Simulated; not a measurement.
# AuC2N2Se2, RPBE: a self-consistent calculation at fixed positions

Program: an electronic-structure code (development build), plane waves with its own PAW datasets. The cell is a known structure type with other elements put in, at an estimated volume, with no exact symmetry. It was generated, and needn't be a real material.

## Input

Lengths are in Å, energies in eV and positions fractional. Keys for the starting density, mixing and convergence are left out.

```yaml
crystal:
  lattice:
    - [4.04701897, -0.04684708, -0.04622438]
    - [1.65403819, 5.39904243, -0.05023664]
    - [0.45531871, 1.11310744, 6.21140835]
  atoms:
    - { symbol: Au, position: [0.002685, 0.01137, 0.014298] }
    - { symbol: C, position: [0.212397, 0.528849, 0.776665] }
    - { symbol: C, position: [0.751937, 0.481729, 0.216205] }
    - { symbol: "N", position: [0.93737, 0.275076, 0.138951] }
    - { symbol: "N", position: [0.147867, 0.720047, 0.858819] }
    - { symbol: Se, position: [0.328611, 0.232801, 0.723045] }
    - { symbol: Se, position: [0.653148, 0.819771, 0.278661] }
kpoints:
  mp_grid: { grid: [5, 4, 3], shift: [0.5, 0.5, 0.0] }
magnetization:
  spin_polarized: false
scf:
  occupations: { method: fermi_dirac }
  lower_state_search: "off"
hamiltonian:
  pseudopotentials: { kind: paw }
  xc: rpbe
basis:
  ecutwfc: 420
```

## Result

- Free energy: -25382.9446 eV per cell, -3626.1349 eV per atom (its zero depends on the PAW datasets)
- Energy extrapolated to zero smearing: -25382.8938 eV per cell
- Valence electrons: 69
- k-points at the start of the run: 30
- Spin: not polarised

Electrons near each atom are the smooth valence density's integral over a sphere (radii in Å: Au 1.40, C 1.06, N 1.02, Se 1.40). The spheres may overlap, only waves up to 11 Å⁻¹ are summed, and the values aren't ionic charges.

| Atom | Electrons |
|---|---|
| Au 1 | 18.56 |
| C 2 | 4.64 |
| C 3 | 3.97 |
| N 4 | 5.30 |
| N 5 | 5.27 |
| Se 6 | 15.47 |
| Se 7 | 15.11 |

Long-wave Fourier components of the smooth valence density, as its integral over the cell times exp(-iG·r), in electrons:

| h k l | d, Å | Re | Im |
|---|---|---|---|
| 0 0 1 | 6.223 | 18.7 | -1.38 |
| 0 1 0 | 5.338 | 15.3 | -2.18 |
| 0 1 1 | 4.445 | 28.9 | -6.53 |
| 1 0 0 | 3.883 | 7.63 | -2.61 |
| 0 1 -1 | 3.747 | -5.65 | 4.21 |
| 1 1 0 | 3.658 | -6.13 | 0.48 |
| 1 1 1 | 3.341 | 2.58 | -1.76 |
| 1 0 1 | 3.307 | 45.1 | -1.39 |
| 1 0 -1 | 3.282 | -9.00 | -0.62 |
| 0 0 2 | 3.111 | -14.5 | -2.11 |
| 1 1 -1 | 2.994 | 31.7 | -2.33 |
| 0 1 2 | 2.914 | -3.54 | -0.88 |
| 1 -1 0 | 2.794 | 19.1 | 4.87 |
| 0 2 0 | 2.669 | -8.06 | 3.69 |

This state isn't known to be the ground state.
